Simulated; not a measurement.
# CrCs, PBE: a self-consistent calculation at fixed positions

Program: an electronic-structure code (development build), plane waves with its own PAW datasets. The cell is a slab in vacuum. It was generated, and needn't be a real material.

## Input

Lengths are in Å, energies in eV and positions fractional. Keys for the starting density, mixing and convergence are left out.

```yaml
crystal:
  lattice:
    - [3.680273, 0.0, 0.0]
    - [-0.018055, 3.870551, 0.0]
    - [0.0, 0.0, 18.73735979]
  atoms:
    - { symbol: Cr, position: [0.994164, 0.971117, 0.54636085] }
    - { symbol: Cs, position: [0.50017, 0.557721, 0.45363915] }
kpoints:
  mp_grid: { grid: [5, 5, 1], shift: [0.5, 0.0, 0.0] }
magnetization:
  spin_polarized: false
scf:
  occupations: { method: fermi_dirac }
hamiltonian:
  pseudopotentials: { kind: paw }
  xc: pbe
efield:
  axis: 3
  dipole_correction: true
basis:
  ecutwfc: 420
```

## Result

- Free energy: -9041.9254 eV per cell, -4520.9627 eV per atom (its zero depends on the PAW datasets)
- Energy extrapolated to zero smearing: -9041.7360 eV per cell
- Valence electrons: 23
- k-points at the start of the run: 13
- Spin: not polarised

Electrons near each atom are the smooth valence density's integral over a sphere (radii in Å: Cr 1.40, Cs 1.40). The spheres may overlap, only waves up to 11 Å⁻¹ are summed, and the values aren't ionic charges.

| Atom | Electrons |
|---|---|
| Cr 1 | 12.80 |
| Cs 2 | 6.75 |

Long-wave Fourier components of the smooth valence density, as its integral over the cell times exp(-iG·r), in electrons:

| h k l | d, Å | Re | Im |
|---|---|---|---|
| 0 0 1 | 18.737 | -21.6 | 1.52 |
| 0 0 2 | 9.369 | 17.8 | -3.02 |
| 0 0 3 | 6.246 | -12.5 | 4.41 |
| 0 0 4 | 4.684 | 6.87 | -5.53 |
| 0 1 0 | 3.871 | 6.43 | 3.47 |
| 0 1 1 | 3.791 | -6.29 | 0.85 |
| 0 1 -1 | 3.791 | -6.09 | -7.39 |
| 0 0 5 | 3.748 | -1.76 | 6.22 |
| 1 0 0 | 3.680 | 6.30 | 0.39 |
| 1 0 1 | 3.611 | -6.17 | 3.71 |
| 1 0 -1 | 3.611 | -5.96 | -4.44 |
| 0 1 2 | 3.577 | 5.69 | -4.86 |
| 0 1 -2 | 3.577 | 5.24 | 10.3 |
| 1 0 2 | 3.425 | 5.57 | -7.20 |

This state isn't known to be the ground state.
